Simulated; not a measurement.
# Ce2Gd2Si2, a composed functional: a self-consistent calculation at fixed positions

Program: an electronic-structure code (development build), plane waves with its own PAW datasets. The cell is a known structure type with other elements put in, at an estimated volume. It was generated, and needn't be a real material.

## Input

Lengths are in Å, energies in eV and positions fractional. Keys for the starting density, mixing and convergence are left out.

```yaml
crystal:
  lattice:
    - [4.421516, 0.0, 0.0]
    - [0.0, 4.421516, 0.0]
    - [0.0, 0.0, 8.349082]
  atoms:
    - { symbol: Ce, position: [0.75, 0.25, 0.0] }
    - { symbol: Ce, position: [0.25, 0.75, 0.0] }
    - { symbol: Gd, position: [0.25, 0.25, 0.651] }
    - { symbol: Gd, position: [0.75, 0.75, 0.349] }
    - { symbol: Si, position: [0.25, 0.25, 0.244] }
    - { symbol: Si, position: [0.75, 0.75, 0.756] }
kpoints:
  mp_grid: { grid: [4, 4, 2], shift: [0.5, 0.5, 0.5] }
magnetization:
  spin_polarized: false
scf:
  occupations: { method: gaussian, width: 0.0874 }
  lower_state_search: "off"
hamiltonian:
  pseudopotentials: { kind: paw }
  xc:
    exchange: { pbe: { weight: 1.0, kappa: 0.874, mu: 0.1887 } }
    correlation: { pbe: { weight: 1.0, beta: 0.0594 } }
basis:
  ecutwfc: 420
```

## Result

- Free energy: -32950.0310 eV per cell, -5491.6718 eV per atom (its zero depends on the PAW datasets)
- Energy extrapolated to zero smearing: -32949.8227 eV per cell
- Valence electrons: 68
- k-points at the start of the run: 3
- Spin: not polarised

Electrons near each atom are the smooth valence density's integral over a sphere (radii in Å: Ce 1.40, Gd 1.40, Si 1.40). The spheres may overlap, only waves up to 11 Å⁻¹ are summed, and the values aren't ionic charges.

| Atom | Electrons |
|---|---|
| Ce 1 | 9.57 |
| Ce 2 | 9.57 |
| Gd 3 | 15.77 |
| Gd 4 | 15.77 |
| Si 5 | 3.25 |
| Si 6 | 3.25 |

Long-wave Fourier components of the smooth valence density, as its integral over the cell times exp(-iG·r), in electrons:

| h k l | d, Å | Re | Im |
|---|---|---|---|
| 0 0 1 | 8.349 | 2.03 | 0.00 |
| 0 0 2 | 4.175 | 1.26 | 0.00 |
| 0 1 1 | 3.907 | 16.7 | 0.00 |
| 0 1 -1 | 3.907 | -16.7 | 0.00 |
| 1 0 1 | 3.907 | 16.7 | 0.00 |
| 1 0 -1 | 3.907 | -16.7 | 0.00 |
| 1 1 0 | 3.127 | -14.5 | 0.00 |
| 1 -1 0 | 3.127 | 14.5 | 0.00 |
| 0 1 2 | 3.035 | -20.3 | 0.00 |
| 0 1 -2 | 3.035 | 20.3 | 0.00 |
| 1 0 2 | 3.035 | -20.3 | 0.00 |
| 1 0 -2 | 3.035 | 20.3 | 0.00 |
| 1 1 1 | 2.928 | 20.6 | 0.00 |
| 1 1 -1 | 2.928 | 20.6 | 0.00 |

A later search on this cell and these settings reached a state 5.3 meV per atom lower, so the state above isn't the ground state.
